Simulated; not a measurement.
# V2O4, r2SCAN: a self-consistent calculation at fixed positions

Program: an electronic-structure code (development build), plane waves with its own PAW datasets. The cell is a known structure type with other elements put in, at an estimated volume. It was generated, and needn't be a real material.

## Input

Lengths are in Å, energies in eV and positions fractional. Keys for the starting density, mixing and convergence are left out.

```yaml
crystal:
  lattice:
    - [4.48132969, 0.0, 0.0]
    - [0.0, 4.48132969, 0.0]
    - [0.0, 0.0, 2.94580958]
  atoms:
    - { symbol: V, position: [0.0, 0.0, 0.0], spin: 2.42 }
    - { symbol: V, position: [0.5, 0.5, 0.5], spin: 2.42 }
    - { symbol: O, position: [0.304, 0.304, 0.0], spin: 2.42 }
    - { symbol: O, position: [0.696, 0.696, 0.0], spin: 2.42 }
    - { symbol: O, position: [0.804, 0.196, 0.5], spin: 2.42 }
    - { symbol: O, position: [0.196, 0.804, 0.5], spin: 2.42 }
kpoints:
  mp_grid: { grid: [4, 4, 6], shift: [0.5, 0.5, 0.5] }
magnetization:
  spin_polarized: true
scf:
  occupations: { method: fermi_dirac }
  lower_state_search: "off"
hamiltonian:
  pseudopotentials: { kind: paw }
  xc: r2scan
basis:
  ecutwfc: 500
```

## Result

- Free energy: -8113.7402 eV per cell, -1352.2900 eV per atom (its zero depends on the PAW datasets)
- Valence electrons: 50
- Spin: collinear
- Total spin moment of the cell: about 2.0 μB

Electrons near each atom are the smooth valence density's integral over a sphere (radii in Å: V 1.40, O 0.95). The spheres may overlap, only waves up to 11 Å⁻¹ are summed, and the values aren't ionic charges. The spin moments are the program's own, from other spheres that don't overlap.

| Atom | Electrons | Spin moment, μB |
|---|---|---|
| V 1 | 13.31 | 0.91 |
| V 2 | 13.31 | 0.91 |
| O 3 | 5.78 | -0.08 |
| O 4 | 5.78 | -0.08 |
| O 5 | 5.78 | -0.08 |
| O 6 | 5.78 | -0.08 |

Long-wave Fourier components of the smooth valence density, as its integral over the cell times exp(-iG·r), in electrons:

| h k l | d, Å | Re | Im |
|---|---|---|---|
| 1 1 0 | 3.169 | 18.9 | 0.00 |
| 1 -1 0 | 3.169 | 18.9 | 0.00 |
| 0 1 1 | 2.462 | 8.82 | 0.00 |
| 0 1 -1 | 2.462 | 8.82 | 0.00 |
| 1 0 1 | 2.462 | 8.82 | 0.00 |
| 1 0 -1 | 2.462 | 8.82 | 0.00 |
| 0 2 0 | 2.241 | 1.94 | 0.00 |
| 2 0 0 | 2.241 | 1.94 | 0.00 |
| 1 1 1 | 2.158 | -12.0 | 0.00 |
| 1 1 -1 | 2.158 | -12.0 | 0.00 |
| 1 -1 1 | 2.158 | 12.0 | 0.00 |
| 1 -1 -1 | 2.158 | 12.0 | 0.00 |
| 1 2 0 | 2.004 | 7.21 | 0.00 |
| 1 -2 0 | 2.004 | -7.21 | 0.00 |

This state isn't known to be the ground state.
